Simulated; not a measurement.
# Cu2EuSi2, RPBE: a self-consistent calculation at fixed positions

Program: an electronic-structure code (development build), plane waves with its own PAW datasets. The cell is a known structure type with other elements put in, at an estimated volume. It was generated, and needn't be a real material.

## Input

Lengths are in Å, energies in eV and positions fractional. Keys for the starting density, mixing and convergence are left out.

```yaml
crystal:
  lattice:
    - [0.0, 4.13716455, 0.0]
    - [4.13716455, 0.0, 0.0]
    - [2.06858228, 2.06858228, -4.899065]
  atoms:
    - { symbol: Cu, position: [0.75, 0.25, 0.5] }
    - { symbol: Cu, position: [0.25, 0.75, 0.5] }
    - { symbol: Eu, position: [0.0, 0.0, 0.0] }
    - { symbol: Si, position: [0.38, 0.38, 0.24] }
    - { symbol: Si, position: [0.62, 0.62, 0.76] }
kpoints:
  mp_grid: { grid: [5, 5, 4], shift: [0.0, 0.0, 0.5] }
magnetization:
  spin_polarized: false
scf:
  occupations: { method: methfessel_paxton, width: 0.0577 }
  lower_state_search: "off"
hamiltonian:
  pseudopotentials: { kind: paw }
  xc: rpbe
basis:
  ecutwfc: 420
```

## Result

- Free energy: -23311.3590 eV per cell, -4662.2718 eV per atom (its zero depends on the PAW datasets)
- Energy extrapolated to zero smearing: -23311.3575 eV per cell
- Valence electrons: 63
- k-points at the start of the run: 30
- Spin: not polarised

Electrons near each atom are the smooth valence density's integral over a sphere (radii in Å: Cu 1.40, Eu 1.40, Si 1.40). The spheres may overlap, only waves up to 11 Å⁻¹ are summed, and the values aren't ionic charges.

| Atom | Electrons |
|---|---|
| Cu 1 | 18.73 |
| Cu 2 | 18.73 |
| Eu 3 | 14.82 |
| Si 4 | 3.58 |
| Si 5 | 3.58 |

Long-wave Fourier components of the smooth valence density, as its integral over the cell times exp(-iG·r), in electrons:

| h k l | d, Å | Re | Im |
|---|---|---|---|
| 0 0 1 | 4.899 | -20.4 | 0.00 |
| 0 1 1 | 3.811 | 8.86 | 0.00 |
| 1 0 1 | 3.811 | 8.86 | 0.00 |
| 0 1 0 | 3.811 | 8.86 | 0.00 |
| 1 0 0 | 3.811 | 8.86 | 0.00 |
| 1 1 1 | 2.925 | -17.5 | 0.00 |
| 1 -1 0 | 2.925 | -17.5 | 0.00 |
| 0 1 2 | 2.563 | 8.94 | 0.00 |
| 0 1 -1 | 2.563 | 8.94 | 0.00 |
| 1 0 2 | 2.563 | 8.94 | 0.00 |
| 1 0 -1 | 2.563 | 8.94 | 0.00 |
| 1 1 0 | 2.512 | 34.6 | 0.00 |
| 1 1 2 | 2.512 | 34.6 | 0.00 |
| 1 -1 1 | 2.512 | 34.6 | 0.00 |

A later search on this cell and these settings reached a state 6.8 meV per atom lower, so the state above isn't the ground state.
